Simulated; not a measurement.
# SnC2H4, PBE: a self-consistent calculation at fixed positions

Program: an electronic-structure code (development build), plane waves with its own PAW datasets. The system is an isolated atom, molecule or cluster in a periodic box.

## Input

Lengths are in Å, energies in eV and positions fractional. Keys for the starting density, mixing and convergence are left out.

```yaml
crystal:
  lattice:
    - [12.927853, 0.0, 0.0]
    - [0.0, 13.068482, 0.0]
    - [0.0, 0.0, 11.410089]
  atoms:
    - { symbol: Sn, position: [0.573465536, 0.572887729, 0.565798394] }
    - { symbol: C, position: [0.491203417, 0.481599416, 0.513320597] }
    - { symbol: C, position: [0.416335522, 0.405720298, 0.471176743] }
    - { symbol: H, position: [0.659861281, 0.663521484, 0.614616181] }
    - { symbol: H, position: [0.440152768, 0.376850542, 0.385383819] }
    - { symbol: H, position: [0.414020027, 0.336478516, 0.529117007] }
    - { symbol: H, position: [0.340138719, 0.436042094, 0.462197974] }
kpoints:
  mp_grid: { grid: [1, 1, 1], shift: [0.0, 0.0, 0.0] }
magnetization:
  spin_polarized: false
scf:
  occupations: { method: fermi_dirac }
  lower_state_search: "off"
hamiltonian:
  pseudopotentials: { kind: paw }
  xc: pbe
basis:
  ecutwfc: 420
```

## Result

- Free energy: -6583.9377 eV per cell, -940.5625 eV per atom (its zero depends on the PAW datasets)
- Energy extrapolated to zero smearing: -6583.9377 eV per cell
- Valence electrons: 26
- k-points at the start of the run: 1
- Spin: not polarised

Electrons near each atom are the smooth valence density's integral over a sphere (radii in Å: Sn 1.40, C 1.06, H 0.66). The spheres may overlap, only waves up to 11 Å⁻¹ are summed, and the values aren't ionic charges.

| Atom | Electrons |
|---|---|
| Sn 1 | 12.88 |
| C 2 | 4.18 |
| C 3 | 4.66 |
| H 4 | 0.60 |
| H 5 | 0.87 |
| H 6 | 0.83 |
| H 7 | 0.90 |

Long-wave Fourier components of the smooth valence density, as its integral over the cell times exp(-iG·r), in electrons:

| h k l | d, Å | Re | Im |
|---|---|---|---|
| 0 1 0 | 13.069 | -21.9 | 2.23 |
| 1 0 0 | 12.928 | -22.2 | 2.93 |
| 0 0 1 | 11.410 | -23.2 | 4.91 |
| 1 1 0 | 9.191 | 13.6 | -4.37 |
| 1 -1 0 | 9.191 | 24.0 | -0.78 |
| 0 1 1 | 8.595 | 16.2 | -5.80 |
| 0 1 -1 | 8.595 | 23.1 | 2.51 |
| 1 0 1 | 8.555 | 16.5 | -6.40 |
| 1 0 -1 | 8.555 | 23.3 | 1.88 |
| 1 1 1 | 7.157 | -6.81 | 5.94 |
| 1 1 -1 | 7.157 | -17.9 | 0.87 |
| 1 -1 1 | 7.157 | -21.5 | 5.31 |
| 1 -1 -1 | 7.157 | -21.4 | -3.96 |
| 0 2 0 | 6.534 | 12.2 | -3.92 |

This state isn't known to be the ground state.
